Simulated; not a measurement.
# Si2Ni2Pr, PBE: a self-consistent calculation at fixed positions

Program: an electronic-structure code (development build), plane waves with its own PAW datasets. The cell is strained, with displaced atoms. It was generated, and needn't be a real material.

## Input

Lengths are in Å, energies in eV and positions fractional. Keys for the starting density, mixing and convergence are left out.

```yaml
crystal:
  lattice:
    - [0.019395, 4.089639, 0.04152]
    - [3.999102, 0.019395, 0.021534]
    - [1.983638, 2.005138, -4.752812]
  atoms:
    - { symbol: Si, position: [0.387194, 0.356294, 0.265167] }
    - { symbol: Si, position: [0.662919, 0.624914, 0.724443] }
    - { symbol: Ni, position: [0.203808, 0.714807, 0.51179] }
    - { symbol: Ni, position: [0.726518, 0.246644, 0.528271] }
    - { symbol: Pr, position: [0.997018, 0.000514, 0.005675] }
kpoints:
  mp_grid: { grid: [5, 5, 4], shift: [0.5, 0.0, 0.0] }
magnetization:
  spin_polarized: true
scf:
  occupations: { method: cold, width: 0.0206 }
hamiltonian:
  pseudopotentials: { kind: paw }
  xc: pbe
basis:
  ecutwfc: 420
```

## Result

- Free energy: -19888.9370 eV per cell, -3977.7874 eV per atom (its zero depends on the PAW datasets)
- Energy extrapolated to zero smearing: -19888.9370 eV per cell
- Valence electrons: 57
- k-points at the start of the run: 51
- Spin: collinear
- Total spin moment of the cell: about 2.1 μB

Electrons near each atom are the smooth valence density's integral over a sphere (radii in Å: Si 1.40, Ni 1.38, Pr 1.40). The spheres may overlap, only waves up to 11 Å⁻¹ are summed, and the values aren't ionic charges. The spin moments are the program's own, from other spheres that don't overlap.

| Atom | Electrons | Spin moment, μB |
|---|---|---|
| Si 1 | 3.61 | 0.00 |
| Si 2 | 4.05 | 0.00 |
| Ni 3 | 18.07 | 0.02 |
| Ni 4 | 18.06 | 0.02 |
| Pr 5 | 10.48 | 1.93 |

Long-wave Fourier components of the smooth valence density, as its integral over the cell times exp(-iG·r), in electrons:

| h k l | d, Å | Re | Im |
|---|---|---|---|
| 0 0 1 | 4.783 | -23.3 | 3.68 |
| 1 0 0 | 3.788 | 7.19 | 1.00 |
| 1 0 1 | 3.732 | 1.26 | -0.16 |
| 0 1 0 | 3.703 | 1.96 | -0.53 |
| 0 1 1 | 3.676 | 9.45 | -0.52 |
| 1 1 1 | 2.873 | -18.3 | -5.82 |
| 1 -1 0 | 2.845 | -19.5 | -2.95 |
| 1 0 -1 | 2.540 | 4.75 | -0.15 |
| 0 1 -1 | 2.506 | 6.21 | 0.45 |
| 1 0 2 | 2.490 | 9.23 | -0.46 |
| 1 1 0 | 2.487 | 26.7 | 8.18 |
| 0 1 2 | 2.480 | -0.03 | 0.47 |
| 1 -1 -1 | 2.453 | 27.4 | 5.69 |
| 1 1 2 | 2.439 | 27.0 | 1.88 |

This state isn't known to be the ground state. An open f shell has many self-consistent states, and a run often ends in a higher one.
